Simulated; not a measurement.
# B6Ni3ErBa, PBE: a self-consistent calculation at fixed positions

Program: an electronic-structure code (development build), plane waves with its own PAW datasets. The cell is a crystal's, with a point defect. It was generated, and needn't be a real material.

## Input

Lengths are in Å, energies in eV and positions fractional. Keys for the starting density, mixing and convergence are left out.

```yaml
crystal:
  lattice:
    - [4.168496, 4.566269, -0.032199]
    - [3.767266, -4.208313, -0.122199]
    - [0.06941, -0.036096, -3.585332]
  atoms:
    - { symbol: B, position: [0.331305, 0.320567, 0.49797] }
    - { symbol: B, position: [0.678701, 0.682487, 0.498408] }
    - { symbol: Ni, position: [0.000181, 0.002749, 0.492707] }
    - { symbol: B, position: [0.381571, 0.084327, 0.512601] }
    - { symbol: B, position: [0.612295, 0.925326, 0.496896] }
    - { symbol: B, position: [0.071187, 0.390522, 0.489438] }
    - { symbol: B, position: [0.917097, 0.609707, 0.501586] }
    - { symbol: Ni, position: [0.230908, 0.205861, 0.015804] }
    - { symbol: Ni, position: [0.779032, 0.775119, 0.009257] }
    - { symbol: Er, position: [0.282777, 0.725944, 0.998432] }
    - { symbol: Ba, position: [0.720444, 0.264277, 0.007145] }
kpoints:
  mp_grid: { grid: [3, 3, 5], shift: [0.5, 0.5, 0.5] }
magnetization:
  spin_polarized: false
scf:
  occupations: { method: fermi_dirac }
  lower_state_search: "off"
hamiltonian:
  pseudopotentials: { kind: paw }
  xc: pbe
basis:
  ecutwfc: 420
```

## Result

- Free energy: -36489.8143 eV per cell, -3317.2558 eV per atom (its zero depends on the PAW datasets)
- Energy extrapolated to zero smearing: -36489.4763 eV per cell
- Valence electrons: 104
- k-points at the start of the run: 23
- Spin: not polarised

Electrons near each atom are the smooth valence density's integral over a sphere (radii in Å: B 1.15, Ni 1.38, Er 1.40, Ba 1.40). The spheres may overlap, only waves up to 11 Å⁻¹ are summed, and the values aren't ionic charges.

| Atom | Electrons |
|---|---|
| B 1 | 3.63 |
| B 2 | 3.72 |
| Ni 3 | 17.91 |
| B 4 | 3.54 |
| B 5 | 3.38 |
| B 6 | 3.20 |
| B 7 | 3.36 |
| Ni 8 | 18.30 |
| Ni 9 | 18.34 |
| Er 10 | 20.06 |
| Ba 11 | 7.69 |

Long-wave Fourier components of the smooth valence density, as its integral over the cell times exp(-iG·r), in electrons:

| h k l | d, Å | Re | Im |
|---|---|---|---|
| 1 0 0 | 6.151 | 14.7 | -11.7 |
| 0 1 0 | 5.616 | 18.5 | 11.7 |
| 1 -1 0 | 4.373 | 25.6 | 1.69 |
| 1 1 0 | 3.953 | -1.13 | -1.52 |
| 0 0 1 | 3.583 | 24.6 | -3.07 |
| 1 0 1 | 3.116 | -12.6 | -12.2 |
| 0 1 1 | 3.082 | -10.3 | 10.7 |
| 1 0 -1 | 3.076 | -12.1 | -10.0 |
| 2 0 0 | 3.075 | -29.1 | 6.51 |
| 0 1 -1 | 2.963 | -8.47 | 12.6 |
| 2 -1 0 | 2.820 | 22.1 | 9.06 |
| 0 2 0 | 2.808 | -26.6 | -7.00 |
| 1 -1 -1 | 2.803 | -3.57 | 4.31 |
| 1 -1 1 | 2.741 | -3.53 | -1.07 |

This state isn't known to be the ground state.
